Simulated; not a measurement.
# ZnZr, PBEsol with spin-orbit coupling: a self-consistent calculation at fixed positions

Program: an electronic-structure code (development build), plane waves with its own PAW datasets. The cell matches entry 1540230 of the Crystallography Open Database, at 1.018 times its volume per atom.

## Input

Lengths are in Å, energies in eV and positions fractional. Keys for the starting density, mixing and convergence are left out.

```yaml
crystal:
  lattice:
    - [3.35561523, 0.0, 0.0]
    - [0.0, 3.35561523, 0.0]
    - [0.0, 0.0, 3.35561523]
  atoms:
    - { symbol: Zn, position: [0.0, 0.0, 0.0] }
    - { symbol: Zr, position: [0.5, 0.5, 0.5] }
kpoints:
  mp_grid: { grid: [5, 5, 5], shift: [0.0, 0.0, 0.0] }
magnetization:
  noncollinear: true
  spin_orbit: true
scf:
  occupations: { method: fermi_dirac }
hamiltonian:
  pseudopotentials: { kind: paw_fr }
  xc: pbesol
basis:
  ecutwfc: 420
```

## Result

- Free energy: -7411.0150 eV per cell, -3705.5075 eV per atom (its zero depends on the PAW datasets)
- Energy extrapolated to zero smearing: -7411.0070 eV per cell
- Valence electrons: 24
- k-points at the start of the run: 10
- Spin: spinor wavefunctions, with every site's spin moment under 0.01 μB

Electrons near each atom are the smooth valence density's integral over a sphere (radii in Å: Zn 1.40, Zr 1.40). The spheres may overlap, only waves up to 11 Å⁻¹ are summed, and the values aren't ionic charges.

| Atom | Electrons |
|---|---|
| Zn 1 | 11.42 |
| Zr 2 | 9.99 |

Long-wave Fourier components of the smooth valence density, as its integral over the cell times exp(-iG·r), in electrons:

| h k l | d, Å | Re | Im |
|---|---|---|---|
| 0 0 1 | 3.356 | 2.31 | 0.00 |
| 0 1 0 | 3.356 | 2.31 | 0.00 |
| 1 0 0 | 3.356 | 2.31 | 0.00 |
| 0 1 1 | 2.373 | 11.5 | 0.00 |
| 0 1 -1 | 2.373 | 11.5 | 0.00 |
| 1 0 1 | 2.373 | 11.5 | 0.00 |
| 1 0 -1 | 2.373 | 11.5 | 0.00 |
| 1 1 0 | 2.373 | 11.5 | 0.00 |
| 1 -1 0 | 2.373 | 11.5 | 0.00 |
| 1 1 1 | 1.937 | 3.15 | 0.00 |
| 1 1 -1 | 1.937 | 3.15 | 0.00 |
| 1 -1 1 | 1.937 | 3.15 | 0.00 |
| 1 -1 -1 | 1.937 | 3.15 | 0.00 |
| 0 0 2 | 1.678 | 7.59 | 0.00 |

This state isn't known to be the ground state.
